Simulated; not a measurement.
# Al5Zr2, r2SCAN: a self-consistent calculation at fixed positions

Program: an electronic-structure code (development build), plane waves with its own PAW datasets. The cell is a crystal's, with a point defect. It was generated, and needn't be a real material.

## Input

Lengths are in Å, energies in eV and positions fractional. Keys for the starting density, mixing and convergence are left out.

```yaml
crystal:
  lattice:
    - [0.028052, 4.096763, -0.021223]
    - [4.031542, 0.028052, 0.005572]
    - [2.017754, 2.108273, -8.758402]
  atoms:
    - { symbol: Al, position: [0.744834, 0.234386, 0.502106] }
    - { symbol: Al, position: [0.254997, 0.744861, 0.501798] }
    - { symbol: Zr, position: [0.135154, 0.112017, 0.762931] }
    - { symbol: Zr, position: [0.896488, 0.89179, 0.227798] }
    - { symbol: Al, position: [0.488527, 0.010352, 0.996474] }
    - { symbol: Al, position: [0.9992, 0.486661, 0.000466] }
    - { symbol: Al, position: [0.352105, 0.362812, 0.267589] }
kpoints:
  mp_grid: { grid: [5, 5, 2], shift: [0.5, 0.5, 0.0] }
magnetization:
  spin_polarized: false
scf:
  occupations: { method: fermi_dirac, width: 0.0227 }
  lower_state_search: "off"
hamiltonian:
  pseudopotentials: { kind: paw }
  xc: r2scan
basis:
  ecutwfc: 500
```

## Result

- Free energy: -11093.7743 eV per cell, -1584.8249 eV per atom (its zero depends on the PAW datasets)
- Energy extrapolated to zero smearing: -11093.7706 eV per cell
- Valence electrons: 39
- k-points at the start of the run: 26
- Spin: not polarised

Electrons near each atom are the smooth valence density's integral over a sphere (radii in Å: Al 1.40, Zr 1.40). The spheres may overlap, only waves up to 11 Å⁻¹ are summed, and the values aren't ionic charges.

| Atom | Electrons |
|---|---|
| Al 1 | 2.01 |
| Al 2 | 2.01 |
| Zr 3 | 9.86 |
| Zr 4 | 10.11 |
| Al 5 | 2.14 |
| Al 6 | 2.17 |
| Al 7 | 2.11 |

Long-wave Fourier components of the smooth valence density, as its integral over the cell times exp(-iG·r), in electrons:

| h k l | d, Å | Re | Im |
|---|---|---|---|
| 0 0 1 | 8.750 | 2.13 | -2.29 |
| 0 0 2 | 4.375 | -12.0 | -0.67 |
| 1 0 1 | 3.998 | 11.0 | -0.25 |
| 1 0 0 | 3.979 | 10.6 | -2.09 |
| 0 1 0 | 3.931 | 11.2 | -1.12 |
| 0 1 1 | 3.926 | 10.2 | 0.77 |
| 1 0 2 | 3.369 | -6.93 | 0.61 |
| 1 0 -1 | 3.336 | -7.01 | 0.71 |
| 0 1 -1 | 3.321 | -6.58 | -0.15 |
| 0 1 2 | 3.312 | -7.29 | -0.10 |
| 0 0 3 | 2.917 | -3.56 | 0.28 |
| 1 1 1 | 2.893 | 9.88 | -1.00 |
| 1 -1 0 | 2.854 | 9.75 | -0.92 |
| 1 1 2 | 2.751 | 0.90 | -0.39 |

This state isn't known to be the ground state.
